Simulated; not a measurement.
# AlPd2Mn, a composed functional: a self-consistent calculation at fixed positions

Program: an electronic-structure code (development build), plane waves with its own PAW datasets. The cell is a known structure type with other elements put in, at an estimated volume. It was generated, and needn't be a real material.

## Input

Lengths are in Å, energies in eV and positions fractional. Keys for the starting density, mixing and convergence are left out.

```yaml
crystal:
  lattice:
    - [0.0, 3.05181286, 3.05181286]
    - [3.05181286, 0.0, 3.05181286]
    - [3.05181286, 3.05181286, 0.0]
  atoms:
    - { symbol: Al, position: [0.0, 0.0, 0.0] }
    - { symbol: Pd, position: [0.25, 0.25, 0.25] }
    - { symbol: Pd, position: [0.75, 0.75, 0.75] }
    - { symbol: Mn, position: [0.5, 0.5, 0.5] }
kpoints:
  mp_grid: { grid: [5, 5, 5], shift: [0.0, 0.0, 0.0] }
magnetization:
  spin_polarized: false
scf:
  occupations: { method: fermi_dirac }
  lower_state_search: "off"
hamiltonian:
  pseudopotentials: { kind: paw }
  xc: { exchange: { rpbe: 0.44, b88: 0.56 }, correlation: lda }
basis:
  ecutwfc: 420
```

## Result

- Free energy: -18560.6054 eV per cell, -4640.1513 eV per atom (its zero depends on the PAW datasets)
- Energy extrapolated to zero smearing: -18560.4659 eV per cell
- Valence electrons: 54
- k-points at the start of the run: 10
- Spin: not polarised

Electrons near each atom are the smooth valence density's integral over a sphere (radii in Å: Al 1.40, Pd 1.40, Mn 1.40). The spheres may overlap, only waves up to 11 Å⁻¹ are summed, and the values aren't ionic charges.

| Atom | Electrons |
|---|---|
| Al 1 | 2.26 |
| Pd 2 | 17.54 |
| Pd 3 | 17.54 |
| Mn 4 | 14.50 |

Long-wave Fourier components of the smooth valence density, as its integral over the cell times exp(-iG·r), in electrons:

| h k l | d, Å | Re | Im |
|---|---|---|---|
| 0 0 1 | 3.524 | -10.5 | 0.00 |
| 0 1 0 | 3.524 | -10.5 | 0.00 |
| 1 0 0 | 3.524 | -10.5 | 0.00 |
| 1 1 1 | 3.524 | -10.5 | 0.00 |
| 0 1 1 | 3.052 | -12.6 | 0.00 |
| 1 0 1 | 3.052 | -12.6 | 0.00 |
| 1 1 0 | 3.052 | -12.6 | 0.00 |
| 0 1 -1 | 2.158 | 24.5 | 0.00 |
| 1 0 -1 | 2.158 | 24.5 | 0.00 |
| 1 1 2 | 2.158 | 24.5 | 0.00 |
| 1 -1 0 | 2.158 | 24.5 | 0.00 |
| 1 2 1 | 2.158 | 24.5 | 0.00 |
| 2 1 1 | 2.158 | 24.5 | 0.00 |
| 1 1 -1 | 1.840 | -7.05 | 0.00 |

This state isn't known to be the ground state.
